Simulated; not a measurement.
# Ni6Si6Ca3, r2SCAN: a self-consistent calculation at fixed positions

Program: an electronic-structure code (development build), plane waves with its own PAW datasets. The cell is a slab in vacuum. It was generated, and needn't be a real material.

## Input

Lengths are in Å, energies in eV and positions fractional. Keys for the starting density, mixing and convergence are left out.

```yaml
crystal:
  lattice:
    - [4.052526, 0.0, 0.0]
    - [-0.019909, -3.931809, 0.0]
    - [0.0, 0.0, 30.71511936]
  atoms:
    - { symbol: Ni, position: [0.962393, 0.465303, 0.31353272] }
    - { symbol: Ni, position: [0.443447, 0.018419, 0.47590677] }
    - { symbol: Ni, position: [0.040567, 0.478296, 0.64605349] }
    - { symbol: Ni, position: [0.456245, 0.923302, 0.31285889] }
    - { symbol: Ni, position: [0.973371, 0.453091, 0.47634582] }
    - { symbol: Ni, position: [0.450603, 0.022439, 0.64387645] }
    - { symbol: Si, position: [0.417336, 0.465176, 0.27673668] }
    - { symbol: Si, position: [0.992084, 0.960082, 0.44036462] }
    - { symbol: Si, position: [0.501819, 0.491935, 0.61006794] }
    - { symbol: Si, position: [0.962377, 0.939739, 0.35322543] }
    - { symbol: Si, position: [0.428213, 0.423942, 0.51991941] }
    - { symbol: Si, position: [0.999528, 0.011689, 0.68312067] }
    - { symbol: Ca, position: [0.459232, 0.411526, 0.3978443] }
    - { symbol: Ca, position: [0.981276, 0.947925, 0.56314046] }
    - { symbol: Ca, position: [0.524521, 0.513414, 0.72326333] }
kpoints:
  mp_grid: { grid: [5, 5, 1], shift: [0.0, 0.0, 0.0] }
magnetization:
  spin_polarized: false
scf:
  occupations: { method: fermi_dirac, width: 0.0912 }
  lower_state_search: "off"
hamiltonian:
  pseudopotentials: { kind: paw }
  xc: r2scan
efield:
  axis: 3
  dipole_correction: true
basis:
  ecutwfc: 500
```

## Result

- Free energy: -44376.1789 eV per cell, -2958.4119 eV per atom (its zero depends on the PAW datasets)
- Energy extrapolated to zero smearing: -44376.0511 eV per cell
- Valence electrons: 162
- k-points at the start of the run: 13
- Spin: not polarised

Electrons near each atom are the smooth valence density's integral over a sphere (radii in Å: Ni 1.38, Si 1.40, Ca 1.40). The spheres may overlap, only waves up to 11 Å⁻¹ are summed, and the values aren't ionic charges.

| Atom | Electrons |
|---|---|
| Ni 1 | 17.89 |
| Ni 2 | 18.04 |
| Ni 3 | 18.11 |
| Ni 4 | 17.88 |
| Ni 5 | 17.94 |
| Ni 6 | 18.13 |
| Si 7 | 3.48 |
| Si 8 | 3.77 |
| Si 9 | 3.76 |
| Si 10 | 3.53 |
| Si 11 | 3.60 |
| Si 12 | 3.68 |
| Ca 13 | 8.50 |
| Ca 14 | 8.48 |
| Ca 15 | 8.43 |

Long-wave Fourier components of the smooth valence density, as its integral over the cell times exp(-iG·r), in electrons:

| h k l | d, Å | Re | Im |
|---|---|---|---|
| 0 0 1 | 30.715 | -105 | -4.31 |
| 0 0 2 | 15.358 | 0.67 | 0.54 |
| 0 0 3 | 10.238 | 42.8 | 5.42 |
| 0 0 4 | 7.679 | -3.64 | 3.22 |
| 0 0 5 | 6.143 | -47.6 | -31.3 |
| 0 0 6 | 5.119 | 51.8 | 55.6 |
| 0 0 7 | 4.388 | -20.0 | -45.5 |
| 1 0 0 | 4.053 | -4.81 | -13.1 |
| 1 0 1 | 4.018 | 2.05 | 9.27 |
| 1 0 -1 | 4.018 | -3.86 | 9.46 |
| 0 1 0 | 3.932 | -6.56 | -7.83 |
| 1 0 2 | 3.918 | 3.57 | -6.33 |
| 1 0 -2 | 3.918 | 13.1 | 4.22 |
| 0 1 1 | 3.900 | 2.61 | 8.64 |

This state isn't known to be the ground state.
